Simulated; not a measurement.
# Li2Be2B2F6, PBEsol: a self-consistent calculation at fixed positions

Program: an electronic-structure code (development build), plane waves with its own PAW datasets. The cell is a known structure type with other elements put in, then strained and with its atoms displaced. It was generated, and needn't be a real material.

## Input

Lengths are in Å, energies in eV and positions fractional. Keys for the starting density, mixing and convergence are left out.

```yaml
crystal:
  lattice:
    - [5.002723, -0.048383, -0.059979]
    - [2.412407, 4.33854, 0.077884]
    - [1.882949, 1.70989, 5.880398]
  atoms:
    - { symbol: Li, position: [0.742673, 0.1451, 0.155444] }
    - { symbol: Li, position: [0.247535, 0.874911, 0.824855] }
    - { symbol: Be, position: [0.342832, 0.739565, 0.337017] }
    - { symbol: Be, position: [0.671227, 0.242982, 0.665562] }
    - { symbol: B, position: [0.073628, 0.393091, 0.267336] }
    - { symbol: B, position: [0.941426, 0.638713, 0.713597] }
    - { symbol: F, position: [0.117238, 0.714677, 0.194576] }
    - { symbol: F, position: [0.875376, 0.312556, 0.790715] }
    - { symbol: F, position: [0.32423, 0.114881, 0.267044] }
    - { symbol: F, position: [0.679688, 0.905005, 0.741896] }
    - { symbol: F, position: [0.255995, 0.55835, 0.660545] }
    - { symbol: F, position: [0.770575, 0.430112, 0.320767] }
kpoints:
  mp_grid: { grid: [4, 4, 3], shift: [0.0, 0.0, 0.0] }
magnetization:
  spin_polarized: false
scf:
  occupations: { method: tetrahedron }
  lower_state_search: "off"
hamiltonian:
  pseudopotentials: { kind: paw }
  xc: pbesol
basis:
  ecutwfc: 420
```

## Result

- Free energy: -5686.5146 eV per cell, -473.8762 eV per atom (its zero depends on the PAW datasets)
- Valence electrons: 58
- k-points at the start of the run: 26
- Spin: not polarised

Electrons near each atom are the smooth valence density's integral over a sphere (radii in Å: Li 1.40, Be 1.31, B 1.15, F 0.96). The spheres may overlap, only waves up to 11 Å⁻¹ are summed, and the values aren't ionic charges.

| Atom | Electrons |
|---|---|
| Li 1 | 2.87 |
| Li 2 | 2.80 |
| Be 3 | 2.58 |
| Be 4 | 3.28 |
| B 5 | 4.75 |
| B 6 | 4.47 |
| F 7 | 6.77 |
| F 8 | 6.75 |
| F 9 | 6.88 |
| F 10 | 6.90 |
| F 11 | 6.84 |
| F 12 | 6.83 |

Long-wave Fourier components of the smooth valence density, as its integral over the cell times exp(-iG·r), in electrons:

| h k l | d, Å | Re | Im |
|---|---|---|---|
| 0 0 1 | 5.859 | -3.09 | -0.04 |
| 1 0 0 | 4.367 | 6.78 | 0.14 |
| 0 1 0 | 4.156 | -5.18 | -0.56 |
| 1 1 1 | 4.098 | -2.56 | 0.27 |
| 0 1 1 | 4.015 | 1.09 | 0.58 |
| 1 1 0 | 3.938 | -0.15 | 0.74 |
| 1 0 1 | 3.714 | -4.28 | 0.13 |
| 1 0 -1 | 3.321 | 8.71 | 1.22 |
| 0 1 -1 | 2.988 | 8.15 | 0.19 |
| 1 1 2 | 2.977 | 20.8 | -0.76 |
| 0 0 2 | 2.929 | -28.3 | -1.32 |
| 0 1 2 | 2.835 | 7.31 | 2.04 |
| 1 1 -1 | 2.799 | 4.70 | -0.33 |
| 1 0 2 | 2.575 | -10.0 | -1.43 |

This state isn't known to be the ground state.
